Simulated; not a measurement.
# La2Se6Dy2, PBE: a self-consistent calculation at fixed positions

Program: an electronic-structure code (development build), plane waves with its own PAW datasets. The cell is a known structure type with other elements put in, then strained and with its atoms displaced. It was generated, and needn't be a real material.

## Input

Lengths are in Å, energies in eV and positions fractional. Keys for the starting density, mixing and convergence are left out.

```yaml
crystal:
  lattice:
    - [4.067334, -0.013576, -0.020914]
    - [2.055551, -6.564189, 0.006008]
    - [0.051142, 0.024977, -9.890374]
  atoms:
    - { symbol: La, position: [0.760909, 0.489089, 0.744039] }
    - { symbol: La, position: [0.283226, 0.518064, 0.235362] }
    - { symbol: Se, position: [0.08684, 0.831139, 0.730362] }
    - { symbol: Se, position: [0.881198, 0.183304, 0.257979] }
    - { symbol: Dy, position: [0.048571, 0.011514, 0.011078] }
    - { symbol: Dy, position: [0.022682, 0.966425, 0.49167] }
    - { symbol: Se, position: [0.299039, 0.270695, 0.961082] }
    - { symbol: Se, position: [0.661733, 0.726644, 0.447669] }
    - { symbol: Se, position: [0.639826, 0.741955, 0.076737] }
    - { symbol: Se, position: [0.434967, 0.298428, 0.564861] }
kpoints:
  mp_grid: { grid: [5, 3, 2], shift: [0.5, 0.0, 0.0] }
magnetization:
  spin_polarized: false
scf:
  occupations: { method: fermi_dirac }
  lower_state_search: "off"
hamiltonian:
  pseudopotentials: { kind: paw }
  xc: pbe
basis:
  ecutwfc: 420
```

## Result

- Free energy: -66534.4364 eV per cell, -6653.4436 eV per atom (its zero depends on the PAW datasets)
- Energy extrapolated to zero smearing: -66533.6449 eV per cell
- Valence electrons: 158
- k-points at the start of the run: 16
- Spin: not polarised

Electrons near each atom are the smooth valence density's integral over a sphere (radii in Å: La 1.40, Se 1.40, Dy 1.40). The spheres may overlap, only waves up to 11 Å⁻¹ are summed, and the values aren't ionic charges.

| Atom | Electrons |
|---|---|
| La 1 | 8.18 |
| La 2 | 8.19 |
| Se 3 | 15.16 |
| Se 4 | 15.18 |
| Dy 5 | 18.14 |
| Dy 6 | 18.12 |
| Se 7 | 15.26 |
| Se 8 | 15.20 |
| Se 9 | 15.17 |
| Se 10 | 15.07 |

Long-wave Fourier components of the smooth valence density, as its integral over the cell times exp(-iG·r), in electrons:

| h k l | d, Å | Re | Im |
|---|---|---|---|
| 0 0 1 | 9.890 | -2.30 | -4.64 |
| 0 1 0 | 6.557 | 22.0 | 2.82 |
| 0 1 -1 | 5.478 | 6.12 | -5.36 |
| 0 1 1 | 5.452 | -1.69 | -9.56 |
| 0 0 2 | 4.945 | 31.5 | -10.9 |
| 0 1 -2 | 3.958 | 20.3 | -1.04 |
| 0 1 2 | 3.938 | 26.8 | 1.70 |
| 1 1 0 | 3.892 | 21.1 | -2.27 |
| 1 0 0 | 3.877 | 17.7 | -1.02 |
| 1 1 1 | 3.632 | -24.8 | -12.1 |
| 1 0 1 | 3.624 | 19.8 | -9.44 |
| 1 1 -1 | 3.611 | 1.99 | -12.1 |
| 1 0 -1 | 3.596 | -12.8 | -12.4 |
| 0 0 3 | 3.297 | 4.84 | -6.93 |

This state isn't known to be the ground state.
